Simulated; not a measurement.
# PrPd3, r2SCAN: a self-consistent calculation at fixed positions

Program: an electronic-structure code (development build), plane waves with its own PAW datasets. The cell is strained, with displaced atoms. It was generated, and needn't be a real material.

## Input

Lengths are in Å, energies in eV and positions fractional. Keys for the starting density, mixing and convergence are left out.

```yaml
crystal:
  lattice:
    - [4.12062, -0.006147, 0.00266]
    - [-0.006147, 4.116352, -0.008651]
    - [0.00266, -0.008651, 4.11724]
  atoms:
    - { symbol: Pr, position: [0.003774, 0.943689, 0.973835] }
    - { symbol: Pd, position: [0.049419, 0.504093, 0.508451] }
    - { symbol: Pd, position: [0.451007, 0.066301, 0.506908] }
    - { symbol: Pd, position: [0.456277, 0.490206, 0.968556] }
kpoints:
  mp_grid: { grid: [5, 5, 5], shift: [0.5, 0.5, 0.0] }
magnetization:
  spin_polarized: false
scf:
  occupations: { method: fermi_dirac }
  lower_state_search: standard
hamiltonian:
  pseudopotentials: { kind: paw }
  xc: r2scan
basis:
  ecutwfc: 500
```

## Result

- Free energy: -27906.7574 eV per cell, -6976.6894 eV per atom (its zero depends on the PAW datasets)
- Energy extrapolated to zero smearing: -27906.5901 eV per cell
- Valence electrons: 67
- k-points at the start of the run: 63
- Spin: not polarised

Electrons near each atom are the smooth valence density's integral over a sphere (radii in Å: Pr 1.40, Pd 1.40). The spheres may overlap, only waves up to 11 Å⁻¹ are summed, and the values aren't ionic charges.

| Atom | Electrons |
|---|---|
| Pr 1 | 10.67 |
| Pd 2 | 17.58 |
| Pd 3 | 17.53 |
| Pd 4 | 17.53 |

Long-wave Fourier components of the smooth valence density, as its integral over the cell times exp(-iG·r), in electrons:

| h k l | d, Å | Re | Im |
|---|---|---|---|
| 1 0 0 | 4.121 | -5.67 | -12.7 |
| 0 0 1 | 4.117 | -6.56 | 5.48 |
| 0 1 0 | 4.116 | -7.87 | -3.43 |
| 0 1 -1 | 2.917 | -5.28 | 7.01 |
| 1 -1 0 | 2.917 | -3.40 | -3.96 |
| 1 0 1 | 2.914 | -4.51 | 2.58 |
| 1 0 -1 | 2.911 | -6.45 | 4.89 |
| 1 1 0 | 2.908 | -6.27 | 10.4 |
| 0 1 1 | 2.905 | -5.26 | 3.88 |
| 1 -1 1 | 2.384 | 28.2 | 5.75 |
| 1 1 -1 | 2.377 | 31.1 | -1.27 |
| 1 -1 -1 | 2.376 | 28.2 | 2.64 |
| 1 1 1 | 2.373 | 29.0 | 1.54 |
| 2 0 0 | 2.060 | 21.7 | 3.89 |

This state isn't known to be the ground state.
